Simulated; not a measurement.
# H2Rh, a composed functional: a self-consistent calculation at fixed positions

Program: an electronic-structure code (development build), plane waves with its own PAW datasets. The cell is a known structure type with other elements put in, at an estimated volume. It was generated, and needn't be a real material.

## Input

Lengths are in Å, energies in eV and positions fractional. Keys for the starting density, mixing and convergence are left out.

```yaml
crystal:
  lattice:
    - [0.0, 2.63128334, 2.63128334]
    - [2.63128334, 0.0, 2.63128334]
    - [2.63128334, 2.63128334, 0.0]
  atoms:
    - { symbol: H, position: [0.25, 0.25, 0.25] }
    - { symbol: H, position: [0.75, 0.75, 0.75] }
    - { symbol: Rh, position: [0.0, 0.0, 0.0] }
kpoints:
  mp_grid: { grid: [6, 6, 6], shift: [0.0, 0.0, 0.0] }
magnetization:
  spin_polarized: false
scf:
  occupations: { method: fermi_dirac }
  lower_state_search: "off"
hamiltonian:
  pseudopotentials: { kind: paw }
  xc: { exchange: { rpw86: 0.53, pbe: 0.47 }, correlation: pbesol }
basis:
  ecutwfc: 420
```

## Result

- Free energy: -6464.5451 eV per cell, -2154.8484 eV per atom (its zero depends on the PAW datasets)
- Energy extrapolated to zero smearing: -6464.4965 eV per cell
- Valence electrons: 19
- k-points at the start of the run: 16
- Spin: not polarised

Electrons near each atom are the smooth valence density's integral over a sphere (radii in Å: H 0.66, Rh 1.40). The spheres may overlap, only waves up to 11 Å⁻¹ are summed, and the values aren't ionic charges.

| Atom | Electrons |
|---|---|
| H 1 | 0.52 |
| H 2 | 0.52 |
| Rh 3 | 15.65 |

Long-wave Fourier components of the smooth valence density, as the integral over the cell of the density times exp(-iG·r), in electrons:

| h k l | d, Å | Re | Im |
|---|---|---|---|
| 0 1 0 | 3.038 | 10.7 | 0.00 |
| 1 0 0 | 3.038 | 10.7 | 0.00 |
| 1 1 1 | 3.038 | 10.7 | 0.00 |
| 0 0 1 | 3.038 | 10.7 | 0.00 |
| 0 1 1 | 2.631 | 8.37 | 0.00 |
| 1 0 1 | 2.631 | 8.37 | 0.00 |
| 1 1 0 | 2.631 | 8.37 | 0.00 |
| 1 -1 0 | 1.861 | 6.64 | 0.00 |
| 1 2 1 | 1.861 | 6.64 | 0.00 |
| 2 1 1 | 1.861 | 6.64 | 0.00 |
| 0 1 -1 | 1.861 | 6.64 | 0.00 |
| 1 0 -1 | 1.861 | 6.64 | 0.00 |
| 1 1 2 | 1.861 | 6.64 | 0.00 |
| 0 2 1 | 1.587 | 4.40 | 0.00 |

This state isn't known to be the ground state.
